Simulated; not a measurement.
# Y4Ir8, PBE: a self-consistent calculation at fixed positions

Program: an electronic-structure code (development build), plane waves with its own PAW datasets. The cell is strained, with displaced atoms. It was generated, and needn't be a real material.

## Input

Lengths are in Å, energies in eV and positions fractional. Keys for the starting density, mixing and convergence are left out.

```yaml
crystal:
  lattice:
    - [-3.714639, 7.431884, 3.826508]
    - [3.694785, 0.017665, 3.771324]
    - [3.734839, 3.737236, -0.022389]
  atoms:
    - { symbol: "Y", position: [0.029696, 0.987361, 0.980921] }
    - { symbol: "Y", position: [0.489917, 0.528029, 0.983617] }
    - { symbol: "Y", position: [0.110022, 0.389276, 0.296316] }
    - { symbol: "Y", position: [0.654672, 0.874016, 0.262356] }
    - { symbol: Ir, position: [0.288815, 0.92016, 0.645688] }
    - { symbol: Ir, position: [0.809701, 0.380445, 0.599194] }
    - { symbol: Ir, position: [0.068169, 0.709426, 0.564086] }
    - { symbol: Ir, position: [0.583074, 0.184872, 0.649768] }
    - { symbol: Ir, position: [0.297552, 0.922526, 0.103132] }
    - { symbol: Ir, position: [0.81955, 0.408472, 0.117276] }
    - { symbol: Ir, position: [0.327342, 0.362015, 0.646446] }
    - { symbol: Ir, position: [0.786501, 0.951093, 0.659555] }
kpoints:
  mp_grid: { grid: [2, 4, 4], shift: [0.0, 0.5, 0.5] }
magnetization:
  spin_polarized: false
scf:
  occupations: { method: fermi_dirac }
  lower_state_search: "off"
hamiltonian:
  pseudopotentials: { kind: paw }
  xc: pbe
basis:
  ecutwfc: 420
```

## Result

- Free energy: -110877.8038 eV per cell, -9239.8170 eV per atom (its zero depends on the PAW datasets)
- Energy extrapolated to zero smearing: -110877.6645 eV per cell
- Valence electrons: 180
- k-points at the start of the run: 16
- Spin: not polarised

Electrons near each atom are the smooth valence density's integral over a sphere (radii in Å: Y 1.40, Ir 1.40). The spheres may overlap, only waves up to 11 Å⁻¹ are summed, and the values aren't ionic charges.

| Atom | Electrons |
|---|---|
| Y 1 | 9.26 |
| Y 2 | 9.01 |
| Y 3 | 9.24 |
| Y 4 | 9.07 |
| Ir 5 | 16.39 |
| Ir 6 | 16.98 |
| Ir 7 | 16.21 |
| Ir 8 | 16.83 |
| Ir 9 | 16.53 |
| Ir 10 | 16.19 |
| Ir 11 | 16.43 |
| Ir 12 | 16.91 |

Long-wave Fourier components of the smooth valence density, as its integral over the cell times exp(-iG·r), in electrons:

| h k l | d, Å | Re | Im |
|---|---|---|---|
| 1 0 0 | 8.668 | 2.85 | 0.68 |
| 0 1 0 | 4.539 | 8.11 | -6.60 |
| 1 0 1 | 4.510 | -4.09 | -12.4 |
| 0 1 1 | 4.489 | 10.7 | 16.4 |
| 0 0 1 | 4.354 | -21.0 | 25.4 |
| 2 0 0 | 4.334 | -31.1 | 11.7 |
| 1 1 1 | 4.320 | -18.5 | -21.6 |
| 1 -1 0 | 4.292 | -25.6 | -20.7 |
| 1 1 0 | 3.796 | 9.51 | 0.08 |
| 2 0 1 | 3.722 | -0.03 | 2.29 |
| 1 -1 -1 | 3.719 | 2.57 | -3.04 |
| 1 0 -1 | 3.472 | -4.30 | 5.44 |
| 2 1 1 | 3.447 | -4.77 | -11.1 |
| 2 -1 0 | 3.397 | -22.1 | -11.2 |

This state isn't known to be the ground state.
